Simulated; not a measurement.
# Li2S, a composed functional: a self-consistent calculation at fixed positions

Program: an electronic-structure code (development build), plane waves with its own PAW datasets. The cell is a known structure type with other elements put in, at an estimated volume. It was generated, and needn't be a real material.

## Input

Lengths are in Å, energies in eV and positions fractional. Keys for the starting density, mixing and convergence are left out.

```yaml
crystal:
  lattice:
    - [0.0, 2.87033, 2.87033]
    - [2.87033, 0.0, 2.87033]
    - [2.87033, 2.87033, 0.0]
  atoms:
    - { symbol: Li, position: [0.25, 0.25, 0.25] }
    - { symbol: Li, position: [0.75, 0.75, 0.75] }
    - { symbol: S, position: [0.0, 0.0, 0.0] }
kpoints:
  mp_grid: { grid: [3, 3, 3], shift: [0, 0, 0] }
magnetization:
  spin_polarized: false
scf:
  occupations: { method: methfessel_paxton, width: 0.0238 }
hamiltonian:
  pseudopotentials: { kind: paw }
  xc:
    exchange: pbe
    correlation: pbe
    exx: { coeff: 0.425, omega: 0.289 }
basis:
  ecutwfc: 420
```

## Result

The hybrid ran on the mesh above. Its free energy and density were then corrected to a 5×5×5 mesh, by adding the change that a PBE run showed between the two meshes.

- Free energy: -1316.9354 eV per cell, -438.9785 eV per atom (its zero depends on the PAW datasets)
- Valence electrons: 12
- k-points at the start of the run: 4
- Spin: not polarised

Electrons near each atom are the smooth valence density's integral over a sphere (radii in Å: Li 1.40, S 1.32). The spheres may overlap, only waves up to 11 Å⁻¹ are summed, and the values aren't ionic charges.

| Atom | Electrons |
|---|---|
| Li 1 | 2.84 |
| Li 2 | 2.84 |
| S 3 | 5.42 |

Long-wave Fourier components of the smooth valence density, as its integral over the cell times exp(-iG·r), in electrons:

| h k l | d, Å | Re | Im |
|---|---|---|---|
| 0 0 1 | 3.314 | 3.19 | 0.00 |
| 0 1 0 | 3.314 | 3.19 | 0.00 |
| 1 0 0 | 3.314 | 3.19 | 0.00 |
| 1 1 1 | 3.314 | 3.19 | 0.00 |
| 0 1 1 | 2.870 | -1.14 | 0.00 |
| 1 0 1 | 2.870 | -1.14 | 0.00 |
| 1 1 0 | 2.870 | -1.14 | 0.00 |
| 0 1 -1 | 2.030 | 3.81 | 0.00 |
| 1 0 -1 | 2.030 | 3.81 | 0.00 |
| 1 1 2 | 2.030 | 3.81 | 0.00 |
| 1 2 1 | 2.030 | 3.81 | 0.00 |
| 1 -1 0 | 2.030 | 3.81 | 0.00 |
| 2 1 1 | 2.030 | 3.81 | 0.00 |
| 0 1 2 | 1.731 | 0.22 | 0.00 |

This state isn't known to be the ground state.
